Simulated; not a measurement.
# As2Rh2La2, r2SCAN: a self-consistent calculation at fixed positions

Program: an electronic-structure code (development build), plane waves with its own PAW datasets. The cell is disordered. It was generated, and needn't be a real material.

## Input

Lengths are in Å, energies in eV and positions fractional. Keys for the starting density, mixing and convergence are left out.

```yaml
crystal:
  lattice:
    - [5.058567, -0.10713, 0.444392]
    - [0.115991, 5.936484, 0.064359]
    - [-0.650191, 0.168018, 4.603734]
  atoms:
    - { symbol: As, position: [0.500752, 0.049606, 0.96735] }
    - { symbol: As, position: [0.684774, 0.314051, 0.407754] }
    - { symbol: Rh, position: [0.488154, 0.621228, 0.944491] }
    - { symbol: Rh, position: [0.290065, 0.078874, 0.45995] }
    - { symbol: La, position: [0.81446, 0.784663, 0.454654] }
    - { symbol: La, position: [0.016782, 0.313758, 0.928963] }
kpoints:
  mp_grid: { grid: [4, 3, 4], shift: [0.5, 0.0, 0.5] }
magnetization:
  spin_polarized: false
scf:
  occupations: { method: fermi_dirac }
  lower_state_search: "off"
hamiltonian:
  pseudopotentials: { kind: paw }
  xc: r2scan
basis:
  ecutwfc: 500
```

## Result

- Free energy: -35092.1899 eV per cell, -5848.6983 eV per atom (its zero depends on the PAW datasets)
- Energy extrapolated to zero smearing: -35092.1253 eV per cell
- Valence electrons: 86
- k-points at the start of the run: 24
- Spin: not polarised

Electrons near each atom are the smooth valence density's integral over a sphere (radii in Å: As 1.40, Rh 1.40, La 1.40). The spheres may overlap, only waves up to 11 Å⁻¹ are summed, and the values aren't ionic charges.

| Atom | Electrons |
|---|---|
| As 1 | 14.27 |
| As 2 | 14.29 |
| Rh 3 | 16.17 |
| Rh 4 | 16.37 |
| La 5 | 8.27 |
| La 6 | 8.36 |

Long-wave Fourier components of the smooth valence density, as its integral over the cell times exp(-iG·r), in electrons:

| h k l | d, Å | Re | Im |
|---|---|---|---|
| 0 1 0 | 5.932 | 8.42 | -12.8 |
| 1 0 0 | 5.072 | -25.7 | 2.88 |
| 0 0 1 | 4.641 | 0.97 | -1.98 |
| 1 1 0 | 3.858 | -5.50 | -15.8 |
| 1 -1 0 | 3.852 | -3.34 | -10.3 |
| 0 1 1 | 3.736 | -13.7 | 7.14 |
| 0 1 -1 | 3.580 | -1.79 | 12.0 |
| 1 0 -1 | 3.519 | -17.4 | -1.27 |
| 1 0 1 | 3.337 | -8.31 | -4.27 |
| 1 -1 -1 | 3.070 | 6.44 | 23.4 |
| 1 1 -1 | 2.985 | -3.51 | 1.68 |
| 0 2 0 | 2.966 | 1.19 | -13.7 |
| 1 1 1 | 2.950 | 0.18 | -3.77 |
| 1 -1 1 | 2.868 | -13.8 | 25.9 |

This state isn't known to be the ground state.
